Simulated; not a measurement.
# Na2Au2S2, BLYP: a self-consistent calculation at fixed positions

Program: an electronic-structure code (development build), plane waves with its own PAW datasets. The cell is a known structure type with other elements put in, at an estimated volume. It was generated, and needn't be a real material.

## Input

Lengths are in Å, energies in eV and positions fractional. Keys for the starting density, mixing and convergence are left out.

```yaml
crystal:
  lattice:
    - [2.981961, 3.646715, 0.0]
    - [2.981961, -3.646715, 0.0]
    - [0.0, 0.0, -5.925294]
  atoms:
    - { symbol: Na, position: [0.3753, 0.6247, 0.75] }
    - { symbol: Na, position: [0.6247, 0.3753, 0.25] }
    - { symbol: Au, position: [0.0, 0.0, 0.0] }
    - { symbol: Au, position: [0.0, 0.0, 0.5] }
    - { symbol: S, position: [0.8, 0.2, 0.75] }
    - { symbol: S, position: [0.2, 0.8, 0.25] }
kpoints:
  mp_grid: { grid: [4, 4, 3], shift: [0.5, 0.5, 0.5] }
magnetization:
  spin_polarized: false
scf:
  occupations: { method: methfessel_paxton, width: 0.0918 }
  lower_state_search: "off"
hamiltonian:
  pseudopotentials: { kind: paw }
  xc: blyp
basis:
  ecutwfc: 420
```

## Result

- Free energy: -31145.5776 eV per cell, -5190.9296 eV per atom (its zero depends on the PAW datasets)
- Energy extrapolated to zero smearing: -31145.5776 eV per cell
- Valence electrons: 68
- k-points at the start of the run: 12
- Spin: not polarised

Electrons near each atom are the smooth valence density's integral over a sphere (radii in Å: Na 1.40, Au 1.40, S 1.32). The spheres may overlap, only waves up to 11 Å⁻¹ are summed, and the values aren't ionic charges.

| Atom | Electrons |
|---|---|
| Na 1 | 8.21 |
| Na 2 | 8.21 |
| Au 3 | 18.47 |
| Au 4 | 18.47 |
| S 5 | 6.10 |
| S 6 | 6.10 |

Long-wave Fourier components of the smooth valence density, as the integral over the cell of the density times exp(-iG·r), in electrons:

| h k l | d, Å | Re | Im |
|---|---|---|---|
| 0 1 0 | 4.617 | 22.5 | 0.00 |
| 1 0 0 | 4.617 | 22.5 | 0.00 |
| 1 -1 0 | 3.647 | 21.3 | 0.00 |
| 0 1 1 | 3.642 | -3.39 | 0.00 |
| 0 1 -1 | 3.642 | 3.39 | 0.00 |
| 1 0 1 | 3.642 | 3.39 | 0.00 |
| 1 0 -1 | 3.642 | -3.39 | 0.00 |
| 1 -1 1 | 3.106 | -16.6 | 0.00 |
| 1 -1 -1 | 3.106 | 16.6 | 0.00 |
| 1 1 0 | 2.982 | 41.4 | 0.00 |
| 0 0 2 | 2.963 | 4.56 | 0.00 |
| 0 1 2 | 2.493 | 27.0 | 0.00 |
| 0 1 -2 | 2.493 | 27.0 | 0.00 |
| 1 0 2 | 2.493 | 27.0 | 0.00 |

This state isn't known to be the ground state.
